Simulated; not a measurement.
# Cu2Si2Sm, r2SCAN: a self-consistent calculation at fixed positions

Program: an electronic-structure code (development build), plane waves with its own PAW datasets. The cell is a crystal's, with a point defect. It was generated, and needn't be a real material.

## Input

Lengths are in Å, energies in eV and positions fractional. Keys for the starting density, mixing and convergence are left out.

```yaml
crystal:
  lattice:
    - [4.096358, 0.023598, -0.00422]
    - [-2.027742, 3.529017, 0.001259]
    - [-0.007733, -0.0018, 7.477524]
  atoms:
    - { symbol: Cu, position: [0.320878, 0.747443, 0.230626] }
    - { symbol: Cu, position: [0.679667, 0.314715, 0.750306] }
    - { symbol: Si, position: [0.341064, 0.713396, 0.782169] }
    - { symbol: Si, position: [0.724864, 0.275014, 0.288983] }
    - { symbol: Sm, position: [0.015147, 0.005503, 0.507141] }
kpoints:
  mp_grid: { grid: [5, 5, 3], shift: [0.0, 0.5, 0.5] }
magnetization:
  spin_polarized: false
scf:
  occupations: { method: fermi_dirac, width: 0.1336 }
  lower_state_search: standard
hamiltonian:
  pseudopotentials: { kind: paw }
  xc: r2scan
basis:
  ecutwfc: 500
```

## Result

- Free energy: -22791.9722 eV per cell, -4558.3944 eV per atom (its zero depends on the PAW datasets)
- Energy extrapolated to zero smearing: -22791.7749 eV per cell
- Valence electrons: 62
- k-points at the start of the run: 38
- Spin: not polarised

Electrons near each atom are the smooth valence density's integral over a sphere (radii in Å: Cu 1.40, Si 1.40, Sm 1.40). The spheres may overlap, only waves up to 11 Å⁻¹ are summed, and the values aren't ionic charges.

| Atom | Electrons |
|---|---|
| Cu 1 | 18.75 |
| Cu 2 | 18.71 |
| Si 3 | 3.31 |
| Si 4 | 3.73 |
| Sm 5 | 13.78 |

Long-wave Fourier components of the smooth valence density, as the integral over the cell of the density times exp(-iG·r), in electrons:

| h k l | d, Å | Re | Im |
|---|---|---|---|
| 0 0 1 | 7.478 | -12.0 | 0.79 |
| 0 0 2 | 3.739 | -24.1 | -3.13 |
| 1 0 0 | 3.563 | -4.42 | -0.62 |
| 0 1 0 | 3.541 | 3.19 | 0.80 |
| 1 -1 0 | 3.528 | -16.9 | -4.72 |
| 1 0 -1 | 3.219 | 14.7 | -1.18 |
| 1 0 1 | 3.214 | -34.7 | -1.33 |
| 0 1 -1 | 3.201 | -35.3 | 8.03 |
| 0 1 1 | 3.200 | 17.1 | -2.77 |
| 1 -1 -1 | 3.193 | -27.1 | -2.55 |
| 1 -1 1 | 3.189 | 6.21 | 5.73 |
| 1 0 -2 | 2.582 | 22.2 | -1.63 |
| 1 0 2 | 2.577 | 16.0 | -0.45 |
| 0 1 -2 | 2.571 | 9.62 | -0.35 |

This state isn't known to be the ground state. Spin polarisation was switched off, and a magnetic state may lie much lower.
